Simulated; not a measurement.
# Ga4Cl4Te4, r2SCAN: a self-consistent calculation at fixed positions

Program: an electronic-structure code (development build), plane waves with its own PAW datasets. The cell is a known structure type with other elements put in, at an estimated volume, with no exact symmetry. It was generated, and needn't be a real material.

## Input

Lengths are in Å, energies in eV and positions fractional. Keys for the starting density, mixing and convergence are left out.

```yaml
crystal:
  lattice:
    - [5.90798124, 0.17414861, -0.04737861]
    - [0.43049162, 14.00156709, -0.17261869]
    - [-0.03304797, -0.04870945, 4.05582162]
  atoms:
    - { symbol: Ga, position: [0.019764, 0.315539, 0.022463] }
    - { symbol: Ga, position: [0.987396, 0.685198, 0.988128] }
    - { symbol: Ga, position: [0.520491, 0.186284, 0.502301] }
    - { symbol: Ga, position: [0.485899, 0.815147, 0.495458] }
    - { symbol: Cl, position: [0.266331, 0.428893, 0.989282] }
    - { symbol: Cl, position: [0.726099, 0.571709, 0.005329] }
    - { symbol: Cl, position: [0.765831, 0.072099, 0.506929] }
    - { symbol: Cl, position: [0.236982, 0.931162, 0.498577] }
    - { symbol: Te, position: [0.240234, 0.15637, 0.992048] }
    - { symbol: Te, position: [0.757729, 0.843734, 0.00674] }
    - { symbol: Te, position: [0.745988, 0.345197, 0.494949] }
    - { symbol: Te, position: [0.249491, 0.654328, 0.501578] }
kpoints:
  mp_grid: { grid: [3, 2, 5], shift: [0.5, 0.0, 0.5] }
magnetization:
  spin_polarized: false
scf:
  occupations: { method: cold, width: 0.0146 }
  lower_state_search: "off"
hamiltonian:
  pseudopotentials: { kind: paw }
  xc: r2scan
basis:
  ecutwfc: 500
```

## Result

- Free energy: -47484.3205 eV per cell, -3957.0267 eV per atom (its zero depends on the PAW datasets)
- Energy extrapolated to zero smearing: -47484.3205 eV per cell
- Valence electrons: 144
- k-points at the start of the run: 16
- Spin: not polarised

Electrons near each atom are the smooth valence density's integral over a sphere (radii in Å: Ga 1.40, Cl 1.28, Te 1.40). The spheres may overlap, only waves up to 11 Å⁻¹ are summed, and the values aren't ionic charges.

| Atom | Electrons |
|---|---|
| Ga 1 | 12.19 |
| Ga 2 | 12.17 |
| Ga 3 | 12.21 |
| Ga 4 | 12.17 |
| Cl 5 | 6.23 |
| Cl 6 | 6.21 |
| Cl 7 | 6.30 |
| Cl 8 | 6.28 |
| Te 9 | 14.19 |
| Te 10 | 14.20 |
| Te 11 | 14.19 |
| Te 12 | 14.19 |

Long-wave Fourier components of the smooth valence density, as its integral over the cell times exp(-iG·r), in electrons:

| h k l | d, Å | Re | Im |
|---|---|---|---|
| 0 1 0 | 13.980 | -0.39 | -0.17 |
| 0 2 0 | 6.990 | -38.1 | 0.00 |
| 1 0 0 | 5.899 | 0.79 | -0.08 |
| 1 1 0 | 5.556 | -14.6 | 0.44 |
| 1 -1 0 | 5.322 | -14.4 | 0.31 |
| 0 3 0 | 4.660 | 0.10 | 0.21 |
| 1 2 0 | 4.648 | -27.0 | -0.75 |
| 1 -2 0 | 4.381 | 25.2 | 0.23 |
| 0 0 1 | 4.055 | -0.14 | -0.67 |
| 0 1 -1 | 3.919 | -6.59 | -0.16 |
| 0 1 1 | 3.870 | -8.15 | 0.64 |
| 1 3 0 | 3.768 | 37.0 | -1.61 |
| 1 -3 0 | 3.555 | 34.9 | -0.34 |
| 0 2 -1 | 3.544 | -3.30 | -0.75 |

This state isn't known to be the ground state.
